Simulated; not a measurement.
# Sn3Si6, PBEsol: a self-consistent calculation at fixed positions

Program: an electronic-structure code (development build), plane waves with its own PAW datasets. The cell is a known structure type with other elements put in, then strained and with its atoms displaced. It was generated, and needn't be a real material.

## Input

Lengths are in Å, energies in eV and positions fractional. Keys for the starting density, mixing and convergence are left out.

```yaml
crystal:
  lattice:
    - [5.172616, 0.008369, 0.00798]
    - [-2.57906, 4.441338, -0.011658]
    - [0.01096, -0.01216, 7.030684]
  atoms:
    - { symbol: Sn, position: [0.545703, 0.037215, 0.024655] }
    - { symbol: Sn, position: [0.472132, 0.522388, 0.673569] }
    - { symbol: Sn, position: [0.977408, 0.472846, 0.309247] }
    - { symbol: Si, position: [0.196218, 0.424349, 0.995577] }
    - { symbol: Si, position: [0.829493, 0.140385, 0.659735] }
    - { symbol: Si, position: [0.678834, 0.846708, 0.347342] }
    - { symbol: Si, position: [0.857963, 0.709033, 0.993386] }
    - { symbol: Si, position: [0.149957, 0.831217, 0.684456] }
    - { symbol: Si, position: [0.28795, 0.124016, 0.347194] }
kpoints:
  mp_grid: { grid: [4, 4, 3], shift: [0.0, 0.0, 0.5] }
magnetization:
  spin_polarized: false
scf:
  occupations: { method: fermi_dirac }
  lower_state_search: "off"
hamiltonian:
  pseudopotentials: { kind: paw }
  xc: pbesol
basis:
  ecutwfc: 420
```

## Result

- Free energy: -21573.0400 eV per cell, -2397.0044 eV per atom (its zero depends on the PAW datasets)
- Energy extrapolated to zero smearing: -21572.9603 eV per cell
- Valence electrons: 66
- k-points at the start of the run: 26
- Spin: not polarised

Electrons near each atom are the smooth valence density's integral over a sphere (radii in Å: Sn 1.40, Si 1.40). The spheres may overlap, only waves up to 11 Å⁻¹ are summed, and the values aren't ionic charges.

| Atom | Electrons |
|---|---|
| Sn 1 | 12.40 |
| Sn 2 | 12.42 |
| Sn 3 | 12.42 |
| Si 4 | 3.30 |
| Si 5 | 3.18 |
| Si 6 | 3.27 |
| Si 7 | 3.22 |
| Si 8 | 3.17 |
| Si 9 | 3.12 |

Long-wave Fourier components of the smooth valence density, as its integral over the cell times exp(-iG·r), in electrons:

| h k l | d, Å | Re | Im |
|---|---|---|---|
| 0 0 1 | 7.031 | 1.75 | -1.86 |
| 1 0 0 | 4.477 | -7.10 | 2.29 |
| 1 -1 0 | 4.465 | -9.01 | 4.66 |
| 0 1 0 | 4.446 | -7.82 | -1.14 |
| 1 0 1 | 3.778 | -3.65 | -10.8 |
| 1 -1 1 | 3.776 | -11.5 | 15.1 |
| 1 0 -1 | 3.775 | -9.81 | 15.7 |
| 0 1 -1 | 3.763 | 16.1 | -0.12 |
| 1 -1 -1 | 3.761 | -7.14 | -16.9 |
| 0 1 1 | 3.752 | 9.68 | -2.61 |
| 0 0 2 | 3.515 | -2.94 | -3.53 |
| 1 -1 2 | 2.768 | -3.05 | -8.18 |
| 1 0 2 | 2.766 | -8.65 | 14.3 |
| 1 0 -2 | 2.764 | -6.73 | -10.2 |

This state isn't known to be the ground state.
